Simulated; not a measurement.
# Ga3SiO6, PBE: a self-consistent calculation at fixed positions

Program: an electronic-structure code (development build), plane waves with its own PAW datasets. The cell is a crystal's, with a point defect. It was generated, and needn't be a real material.

## Input

Lengths are in Å, energies in eV and positions fractional. Keys for the starting density, mixing and convergence are left out.

```yaml
crystal:
  lattice:
    - [-0.015587, 3.089035, -0.020008]
    - [6.27614, -1.575859, 0.025079]
    - [1.408711, 0.029977, -5.696479]
  atoms:
    - { symbol: Ga, position: [0.112293, 0.183773, 0.21392] }
    - { symbol: Ga, position: [0.937367, 0.821179, 0.777227] }
    - { symbol: Si, position: [0.677205, 0.329625, 0.676016] }
    - { symbol: Ga, position: [0.385498, 0.685411, 0.32769] }
    - { symbol: O, position: [0.147173, 0.321882, 0.905982] }
    - { symbol: O, position: [0.839306, 0.67414, 0.118472] }
    - { symbol: O, position: [0.157153, 0.34979, 0.448127] }
    - { symbol: O, position: [0.81878, 0.650106, 0.569496] }
    - { symbol: O, position: [0.519224, 0.994901, 0.737478] }
    - { symbol: O, position: [0.495891, 0.024357, 0.2559] }
kpoints:
  mp_grid: { grid: [6, 3, 3], shift: [0.5, 0.5, 0.0] }
magnetization:
  spin_polarized: false
scf:
  occupations: { method: fermi_dirac }
hamiltonian:
  pseudopotentials: { kind: paw }
  xc: pbe
total_charge: -2
basis:
  ecutwfc: 420
```

## Result

- Free energy: -15367.2854 eV per cell, -1536.7285 eV per atom (its zero depends on the PAW datasets)
- Energy extrapolated to zero smearing: -15367.2425 eV per cell
- Valence electrons: 81
- k-points at the start of the run: 27
- Spin: not polarised

Electrons near each atom are the smooth valence density's integral over a sphere (radii in Å: Ga 1.40, Si 1.40, O 0.95). The spheres may overlap, only waves up to 11 Å⁻¹ are summed, and the values aren't ionic charges.

| Atom | Electrons |
|---|---|
| Ga 1 | 13.63 |
| Ga 2 | 13.32 |
| Si 3 | 4.12 |
| Ga 4 | 12.88 |
| O 5 | 5.79 |
| O 6 | 5.77 |
| O 7 | 5.83 |
| O 8 | 5.87 |
| O 9 | 5.80 |
| O 10 | 5.87 |

Long-wave Fourier components of the smooth valence density, as its integral over the cell times exp(-iG·r), in electrons:

| h k l | d, Å | Re | Im |
|---|---|---|---|
| 0 1 0 | 6.088 | 3.29 | 7.25 |
| 0 0 1 | 5.699 | -4.19 | -7.63 |
| 0 1 1 | 4.764 | -1.28 | -1.37 |
| 0 1 -1 | 3.741 | 11.8 | -7.63 |
| 0 2 0 | 3.044 | -18.1 | -6.55 |
| 1 -1 0 | 3.003 | 10.6 | 5.90 |
| 0 2 1 | 2.998 | -24.2 | 8.03 |
| 1 0 0 | 2.985 | 8.26 | -6.44 |
| 0 1 2 | 2.855 | -18.8 | -8.05 |
| 0 0 2 | 2.850 | -21.9 | 4.35 |
| 1 0 1 | 2.725 | -6.81 | 8.01 |
| 1 -1 -1 | 2.709 | -9.18 | -4.38 |
| 1 -1 1 | 2.608 | 18.0 | -2.79 |
| 1 0 -1 | 2.570 | 19.0 | -5.18 |

This state isn't known to be the ground state.
